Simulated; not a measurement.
# Br6Ti2, r2SCAN: a self-consistent calculation at fixed positions

Program: an electronic-structure code (development build), plane waves with its own PAW datasets. The cell is a known structure type with other elements put in, at an estimated volume. It was generated, and needn't be a real material.

## Input

Lengths are in Å, energies in eV and positions fractional. Keys for the starting density, mixing and convergence are left out.

```yaml
crystal:
  lattice:
    - [6.533946, 0.0, 0.0]
    - [-3.266973, 5.658564, 0.0]
    - [0.0, 0.0, 6.065003]
  atoms:
    - { symbol: Br, position: [0.315, 0.0, 0.25] }
    - { symbol: Br, position: [0.315, 0.315, 0.75] }
    - { symbol: Br, position: [0.0, 0.315, 0.25] }
    - { symbol: Br, position: [0.685, 0.0, 0.75] }
    - { symbol: Br, position: [0.685, 0.685, 0.25] }
    - { symbol: Br, position: [0.0, 0.685, 0.75] }
    - { symbol: Ti, position: [0.0, 0.0, 0.0] }
    - { symbol: Ti, position: [0.0, 0.0, 0.5] }
kpoints:
  mp_grid: { grid: [3, 3, 3], shift: [0.0, 0.0, 0.5] }
magnetization:
  spin_polarized: false
scf:
  occupations: { method: fermi_dirac }
  lower_state_search: "off"
hamiltonian:
  pseudopotentials: { kind: paw }
  xc: r2scan
basis:
  ecutwfc: 500
```

## Result

- Free energy: -21777.3413 eV per cell, -2722.1677 eV per atom (its zero depends on the PAW datasets)
- Energy extrapolated to zero smearing: -21777.2311 eV per cell
- Valence electrons: 66
- k-points at the start of the run: 6
- Spin: not polarised

Electrons near each atom are the smooth valence density's integral over a sphere (radii in Å: Br 1.40, Ti 1.40). The spheres may overlap, only waves up to 11 Å⁻¹ are summed, and the values aren't ionic charges.

| Atom | Electrons |
|---|---|
| Br 1 | 6.15 |
| Br 2 | 6.15 |
| Br 3 | 6.15 |
| Br 4 | 6.15 |
| Br 5 | 6.15 |
| Br 6 | 6.15 |
| Ti 7 | 10.86 |
| Ti 8 | 10.86 |

Long-wave Fourier components of the smooth valence density, as the integral over the cell of the density times exp(-iG·r), in electrons:

| h k l | d, Å | Re | Im |
|---|---|---|---|
| 0 1 0 | 5.659 | 22.3 | 0.00 |
| 1 0 0 | 5.659 | 22.3 | 0.00 |
| 1 -1 0 | 5.659 | 22.3 | 0.00 |
| 1 1 0 | 3.267 | 5.71 | 0.00 |
| 1 -2 0 | 3.267 | 5.71 | 0.00 |
| 2 -1 0 | 3.267 | 5.71 | 0.00 |
| 0 0 2 | 3.033 | -3.23 | 0.00 |
| 1 1 1 | 2.876 | -13.5 | 0.00 |
| 1 1 -1 | 2.876 | 13.5 | 0.00 |
| 1 -2 1 | 2.876 | -13.5 | 0.00 |
| 1 -2 -1 | 2.876 | 13.5 | 0.00 |
| 2 -1 1 | 2.876 | 13.5 | 0.00 |
| 2 -1 -1 | 2.876 | -13.5 | 0.00 |
| 0 2 0 | 2.829 | 11.7 | 0.00 |

This state isn't known to be the ground state.
